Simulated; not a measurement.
# Ca2Ti2O6, PBE +U: a self-consistent calculation at fixed positions

Program: an electronic-structure code (development build), plane waves with its own PAW datasets. The cell matches entry 1567489 of the Crystallography Open Database, at 0.991 times its volume per atom.

## Input

Lengths are in Å, energies in eV and positions fractional. Keys for the starting density, mixing and convergence are left out.

```yaml
crystal:
  lattice:
    - [-2.74072605, 2.74072605, 3.8794054]
    - [2.74072605, -2.74072605, 3.8794054]
    - [2.74072605, 2.74072605, -3.8794054]
  atoms:
    - { symbol: Ca, position: [0.75, 0.25, 0.5] }
    - { symbol: Ca, position: [0.25, 0.75, 0.5] }
    - { symbol: Ti, position: [0.0, 0.0, 0.0] }
    - { symbol: Ti, position: [0.5, 0.5, 0.0] }
    - { symbol: O, position: [0.25, 0.25, 0.0] }
    - { symbol: O, position: [0.75, 0.75, 0.0] }
    - { symbol: O, position: [0.7284, 0.2284, 0.9568] }
    - { symbol: O, position: [0.2284, 0.2716, 0.5] }
    - { symbol: O, position: [0.2716, 0.7716, 0.0432] }
    - { symbol: O, position: [0.7716, 0.7284, 0.5] }
kpoints:
  mp_grid: { grid: [4, 4, 5], shift: [0.0, 0.0, 0.0] }
magnetization:
  spin_polarized: true
scf:
  occupations: { method: methfessel_paxton, width: 0.0315 }
hamiltonian:
  pseudopotentials: { kind: paw }
  xc: pbe
  hubbard:
    projectors: all-electron-ortho-atomic
    sites: [{ species: Ti, l: d, u_eff: 5.26 }]
total_charge: -1
basis:
  ecutwfc: 420
```

## Result

- Free energy: -12032.7778 eV per cell, -1203.2778 eV per atom (its zero depends on the PAW datasets)
- Energy extrapolated to zero smearing: -12032.7778 eV per cell
- Valence electrons: 81
- k-points at the start of the run: 42 (the crystal's symmetry wasn't imposed)
- Spin: collinear
- Total spin moment of the cell: about 1.0 μB

Electrons near each atom are the smooth valence density's integral over a sphere (radii in Å: Ca 1.40, Ti 1.40, O 0.95). The spheres may overlap, only waves up to 11 Å⁻¹ are summed, and the values aren't ionic charges. The spin moments are the program's own, from other spheres that don't overlap.

| Atom | Electrons | Spin moment, μB |
|---|---|---|
| Ca 1 | 8.42 | 0.00 |
| Ca 2 | 8.42 | 0.00 |
| Ti 3 | 12.15 | 0.06 |
| Ti 4 | 12.27 | 0.64 |
| O 5 | 5.80 | 0.00 |
| O 6 | 5.80 | 0.00 |
| O 7 | 5.80 | -0.01 |
| O 8 | 5.80 | -0.01 |
| O 9 | 5.80 | -0.01 |
| O 10 | 5.80 | -0.01 |

Long-wave Fourier components of the smooth valence density, as its integral over the cell times exp(-iG·r), in electrons:

| h k l | d, Å | Re | Im |
|---|---|---|---|
| 0 1 0 | 4.477 | -0.12 | 0.00 |
| 0 1 -1 | 4.477 | -0.09 | 0.00 |
| 1 0 0 | 4.477 | -0.09 | 0.00 |
| 1 0 -1 | 4.477 | -0.12 | 0.00 |
| 1 1 -1 | 3.879 | 13.9 | 0.00 |
| 0 0 1 | 3.876 | 13.5 | 0.00 |
| 1 -1 0 | 3.876 | 13.5 | 0.00 |
| 0 2 -1 | 2.742 | 14.8 | 0.00 |
| 1 1 0 | 2.742 | 14.8 | 0.00 |
| 1 1 -2 | 2.742 | 14.8 | 0.00 |
| 2 0 -1 | 2.742 | 14.8 | 0.00 |
| 1 -1 1 | 2.741 | 15.6 | 0.00 |
| 1 -1 -1 | 2.741 | 15.9 | 0.00 |
| 1 2 -1 | 2.339 | -0.10 | 0.00 |

This state isn't known to be the ground state.
